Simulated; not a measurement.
# O6As2TeMg, r2SCAN: a self-consistent calculation at fixed positions

Program: an electronic-structure code (development build), plane waves with its own PAW datasets. The cell is a known structure type with other elements put in, at an estimated volume. It was generated, and needn't be a real material.

## Input

Lengths are in Å, energies in eV and positions fractional. Keys for the starting density, mixing and convergence are left out.

```yaml
crystal:
  lattice:
    - [0.0, 3.798478, 3.798478]
    - [3.798478, 0.0, 3.798478]
    - [3.798478, 3.798478, 0.0]
  atoms:
    - { symbol: O, position: [0.7393, 0.2607, 0.2607] }
    - { symbol: O, position: [0.2607, 0.7393, 0.2607] }
    - { symbol: O, position: [0.2607, 0.7393, 0.7393] }
    - { symbol: O, position: [0.7393, 0.2607, 0.7393] }
    - { symbol: O, position: [0.2607, 0.2607, 0.7393] }
    - { symbol: O, position: [0.7393, 0.7393, 0.2607] }
    - { symbol: As, position: [0.25, 0.25, 0.25] }
    - { symbol: As, position: [0.75, 0.75, 0.75] }
    - { symbol: Te, position: [0.5, 0.5, 0.5] }
    - { symbol: Mg, position: [0.0, 0.0, 0.0] }
kpoints:
  mp_grid: { grid: [4, 4, 4], shift: [0.0, 0.0, 0.0] }
magnetization:
  spin_polarized: false
scf:
  occupations: { method: fermi_dirac, width: 0.0897 }
  lower_state_search: "off"
hamiltonian:
  pseudopotentials: { kind: paw }
  xc: r2scan
basis:
  ecutwfc: 500
```

## Result

- Free energy: -22052.8723 eV per cell, -2205.2872 eV per atom (its zero depends on the PAW datasets)
- Energy extrapolated to zero smearing: -22052.8284 eV per cell
- Valence electrons: 92
- k-points at the start of the run: 8
- Spin: not polarised

Electrons near each atom are the smooth valence density's integral over a sphere (radii in Å: O 0.95, As 1.40, Te 1.40, Mg 1.40). The spheres may overlap, only waves up to 11 Å⁻¹ are summed, and the values aren't ionic charges.

| Atom | Electrons |
|---|---|
| O 1 | 5.84 |
| O 2 | 5.84 |
| O 3 | 5.84 |
| O 4 | 5.84 |
| O 5 | 5.84 |
| O 6 | 5.84 |
| As 7 | 13.35 |
| As 8 | 13.35 |
| Te 9 | 16.65 |
| Mg 10 | 10.20 |

Long-wave Fourier components of the smooth valence density, as its integral over the cell times exp(-iG·r), in electrons:

| h k l | d, Å | Re | Im |
|---|---|---|---|
| 0 1 0 | 4.386 | -5.66 | 0.00 |
| 1 0 0 | 4.386 | -5.66 | 0.00 |
| 0 0 1 | 4.386 | -5.66 | 0.00 |
| 1 1 1 | 4.386 | -5.66 | 0.00 |
| 1 1 0 | 3.799 | 6.35 | 0.00 |
| 0 1 1 | 3.799 | 6.35 | 0.00 |
| 1 0 1 | 3.799 | 6.35 | 0.00 |
| 1 -1 0 | 2.686 | 25.1 | 0.00 |
| 0 1 -1 | 2.686 | 25.1 | 0.00 |
| 1 0 -1 | 2.686 | 25.1 | 0.00 |
| 1 2 1 | 2.686 | 25.1 | 0.00 |
| 2 1 1 | 2.686 | 25.1 | 0.00 |
| 1 1 2 | 2.686 | 25.1 | 0.00 |
| 0 2 1 | 2.291 | -0.39 | 0.00 |

This state isn't known to be the ground state.
